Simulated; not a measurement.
# F6Na2Co2, PBEsol +U: a self-consistent calculation at fixed positions

Program: an electronic-structure code (development build), plane waves with its own PAW datasets. The cell is a known structure type with other elements put in, at an estimated volume. It was generated, and needn't be a real material.

## Input

Lengths are in Å, energies in eV and positions fractional. Keys for the starting density, mixing and convergence are left out.

```yaml
crystal:
  lattice:
    - [3.021604, 0.0, 0.0]
    - [1.510802, -5.021577, 0.0]
    - [0.0, 0.0, -7.390529]
  atoms:
    - { symbol: F, position: [0.9251, 0.1498, 0.75], spin: 0.0 }
    - { symbol: F, position: [0.0749, 0.8502, 0.25], spin: 0.0 }
    - { symbol: F, position: [0.6245, 0.751, 0.9431], spin: 0.0 }
    - { symbol: F, position: [0.3755, 0.249, 0.4431], spin: 0.0 }
    - { symbol: F, position: [0.3755, 0.249, 0.0569], spin: 0.0 }
    - { symbol: F, position: [0.6245, 0.751, 0.5569], spin: 0.0 }
    - { symbol: Na, position: [0.2558, 0.4884, 0.75], spin: 0.0 }
    - { symbol: Na, position: [0.7442, 0.5116, 0.25], spin: 0.0 }
    - { symbol: Co, position: [0.0, 0.0, 0.0], spin: 3.0 }
    - { symbol: Co, position: [0.0, 0.0, 0.5], spin: -3.0 }
kpoints:
  mp_grid: { grid: [6, 4, 3], shift: [0.0, 0.5, 0.5] }
magnetization:
  spin_polarized: true
scf:
  occupations: { method: fermi_dirac }
hamiltonian:
  pseudopotentials: { kind: paw }
  xc: pbesol
  hubbard:
    projectors: all-electron-ortho-atomic
    sites:
      - { species: Co, l: d, u_eff: 5.57 }
      - { species: F, l: p, u_eff: 0.0 }
    v: [{ species: [Co, F], l: [d, p], v: 0.34, r_cut: 2.394 }]
basis:
  ecutwfc: 420
```

## Result

- Free energy: -17942.7901 eV per cell, -1794.2790 eV per atom (its zero depends on the PAW datasets)
- Energy extrapolated to zero smearing: -17942.7901 eV per cell
- Valence electrons: 94
- k-points at the start of the run: 36
- Spin: collinear
- Total spin moment of the cell: about 0.0 μB

Electrons near each atom are the smooth valence density's integral over a sphere (radii in Å: F 0.96, Na 1.40, Co 1.39). The spheres may overlap, only waves up to 11 Å⁻¹ are summed, and the values aren't ionic charges. The spin moments are the program's own, from other spheres that don't overlap.

| Atom | Electrons | Spin moment, μB |
|---|---|---|
| F 1 | 6.75 | 0.00 |
| F 2 | 6.75 | 0.00 |
| F 3 | 6.74 | 0.06 |
| F 4 | 6.74 | -0.06 |
| F 5 | 6.74 | 0.06 |
| F 6 | 6.74 | -0.06 |
| Na 7 | 8.35 | 0.00 |
| Na 8 | 8.35 | 0.00 |
| Co 9 | 16.77 | 2.59 |
| Co 10 | 16.77 | -2.59 |

Long-wave Fourier components of the smooth valence density, as its integral over the cell times exp(-iG·r), in electrons:

| h k l | d, Å | Re | Im |
|---|---|---|---|
| 0 1 0 | 5.022 | 21.9 | 0.00 |
| 0 1 1 | 4.154 | 2.45 | 0.00 |
| 0 1 -1 | 4.154 | -2.45 | 0.00 |
| 0 0 2 | 3.695 | 18.8 | 0.00 |
| 0 1 2 | 2.976 | 31.6 | 0.00 |
| 0 1 -2 | 2.976 | 31.6 | 0.00 |
| 1 0 0 | 2.893 | 18.1 | 0.00 |
| 1 1 0 | 2.893 | 18.1 | 0.00 |
| 1 0 1 | 2.694 | 2.95 | 0.00 |
| 1 0 -1 | 2.694 | -2.95 | 0.00 |
| 1 1 1 | 2.694 | -2.95 | 0.00 |
| 1 1 -1 | 2.694 | 2.95 | 0.00 |
| 0 2 0 | 2.511 | 12.1 | 0.00 |
| 0 2 1 | 2.377 | 7.13 | 0.00 |

This state isn't known to be the ground state.
